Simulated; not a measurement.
# Ce2Ir4, PBE: a self-consistent calculation at fixed positions

Program: an electronic-structure code (development build), plane waves with its own PAW datasets. The cell is a known structure type with other elements put in, then strained and with its atoms displaced. It was generated, and needn't be a real material.

## Input

Lengths are in Å, energies in eV and positions fractional. Keys for the starting density, mixing and convergence are left out.

```yaml
crystal:
  lattice:
    - [0.022654, 3.705579, 3.998322]
    - [3.932583, 0.067758, 3.953218]
    - [4.030296, 3.758188, -0.029955]
  atoms:
    - { symbol: Ce, position: [0.002482, 0.970153, 0.038309] }
    - { symbol: Ce, position: [0.223668, 0.269605, 0.254015] }
    - { symbol: Ir, position: [0.635052, 0.616443, 0.65144] }
    - { symbol: Ir, position: [0.163864, 0.601171, 0.628814] }
    - { symbol: Ir, position: [0.613747, 0.601372, 0.1493] }
    - { symbol: Ir, position: [0.595083, 0.132166, 0.637905] }
kpoints:
  mp_grid: { grid: [4, 4, 4], shift: [0.5, 0.5, 0.0] }
magnetization:
  spin_polarized: false
scf:
  occupations: { method: fermi_dirac, width: 0.0372 }
  lower_state_search: "off"
hamiltonian:
  pseudopotentials: { kind: paw }
  xc: pbe
basis:
  ecutwfc: 420
```

## Result

- Free energy: -60896.0836 eV per cell, -10149.3473 eV per atom (its zero depends on the PAW datasets)
- Energy extrapolated to zero smearing: -60896.0565 eV per cell
- Valence electrons: 92
- k-points at the start of the run: 32
- Spin: not polarised

Electrons near each atom are the smooth valence density's integral over a sphere (radii in Å: Ce 1.40, Ir 1.40). The spheres may overlap, only waves up to 11 Å⁻¹ are summed, and the values aren't ionic charges.

| Atom | Electrons |
|---|---|
| Ce 1 | 9.41 |
| Ce 2 | 9.42 |
| Ir 3 | 15.97 |
| Ir 4 | 16.10 |
| Ir 5 | 16.03 |
| Ir 6 | 16.08 |

Long-wave Fourier components of the smooth valence density, as the integral over the cell of the density times exp(-iG·r), in electrons:

| h k l | d, Å | Re | Im |
|---|---|---|---|
| 0 0 1 | 4.548 | -10.4 | 10.4 |
| 1 1 1 | 4.506 | -9.61 | -13.5 |
| 1 0 0 | 4.463 | -14.0 | 7.15 |
| 0 1 0 | 4.398 | -15.6 | 8.71 |
| 1 1 0 | 3.990 | 1.90 | 0.99 |
| 0 1 1 | 3.968 | 1.83 | 0.73 |
| 1 0 1 | 3.697 | 2.52 | -2.55 |
| 1 0 -1 | 2.841 | 7.97 | 5.14 |
| 1 2 1 | 2.787 | 7.53 | 3.27 |
| 1 1 2 | 2.748 | 7.83 | 1.17 |
| 2 1 1 | 2.718 | 7.81 | 9.13 |
| 0 1 -1 | 2.706 | 6.97 | 1.68 |
| 1 -1 0 | 2.663 | 7.63 | -0.05 |
| 0 1 2 | 2.411 | 14.6 | 12.0 |

This state isn't known to be the ground state. Spin polarisation was switched off, and a magnetic state may lie much lower.
